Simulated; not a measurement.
# AuYb, r2SCAN: a self-consistent calculation at fixed positions

Program: an electronic-structure code (development build), plane waves with its own PAW datasets. The cell is a crystal's, with a point defect. It was generated, and needn't be a real material.

## Input

Lengths are in Å, energies in eV and positions fractional. Keys for the starting density, mixing and convergence are left out.

```yaml
crystal:
  lattice:
    - [3.430255, 0.034905, -0.026417]
    - [0.034905, 3.490159, 0.054176]
    - [-0.026417, 0.054176, 3.425045]
  atoms:
    - { symbol: Au, position: [0.995465, 0.004177, 0.036177] }
    - { symbol: Yb, position: [0.468826, 0.442959, 0.52238] }
kpoints:
  mp_grid: { grid: [5, 5, 5], shift: [0.0, 0.0, 0.0] }
magnetization:
  spin_polarized: true
  magnetic_field: -2.42
scf:
  occupations: { method: fermi_dirac, width: 0.022 }
hamiltonian:
  pseudopotentials: { kind: paw }
  xc: r2scan
basis:
  ecutwfc: 500
```

## Result

- Free energy: -26970.9273 eV per cell, -13485.4637 eV per atom (its zero depends on the PAW datasets)
- Energy extrapolated to zero smearing: -26970.9253 eV per cell
- Valence electrons: 43
- k-points at the start of the run: 63
- Spin: collinear
- Total spin moment of the cell: about -0.1 μB

Electrons near each atom are the smooth valence density's integral over a sphere (radii in Å: Au 1.40, Yb 1.40). The spheres may overlap, only waves up to 11 Å⁻¹ are summed, and the values aren't ionic charges. The spin moments are the program's own, from other spheres that don't overlap.

| Atom | Electrons | Spin moment, μB |
|---|---|---|
| Au 1 | 18.04 | 0.00 |
| Yb 2 | 22.20 | -0.12 |

Long-wave Fourier components of the smooth valence density, as the integral over the cell of the density times exp(-iG·r), in electrons:

| h k l | d, Å | Re | Im |
|---|---|---|---|
| 0 1 0 | 3.488 | -3.47 | -6.64 |
| 1 0 0 | 3.429 | -4.27 | -3.08 |
| 0 0 1 | 3.424 | -4.77 | -0.47 |
| 0 1 1 | 2.483 | 23.4 | 0.71 |
| 1 1 0 | 2.471 | 21.8 | 7.60 |
| 1 0 -1 | 2.442 | 22.6 | 7.10 |
| 1 -1 0 | 2.421 | 23.3 | -1.78 |
| 0 1 -1 | 2.406 | 21.5 | 8.60 |
| 1 0 1 | 2.404 | 23.2 | -1.05 |
| 1 1 1 | 2.014 | -4.18 | -6.42 |
| 1 -1 -1 | 2.008 | -5.28 | 2.22 |
| 1 1 -1 | 1.993 | -2.42 | -6.06 |
| 1 -1 1 | 1.946 | -4.54 | 2.33 |
| 0 2 0 | 1.744 | 13.0 | 6.31 |

This state isn't known to be the ground state.
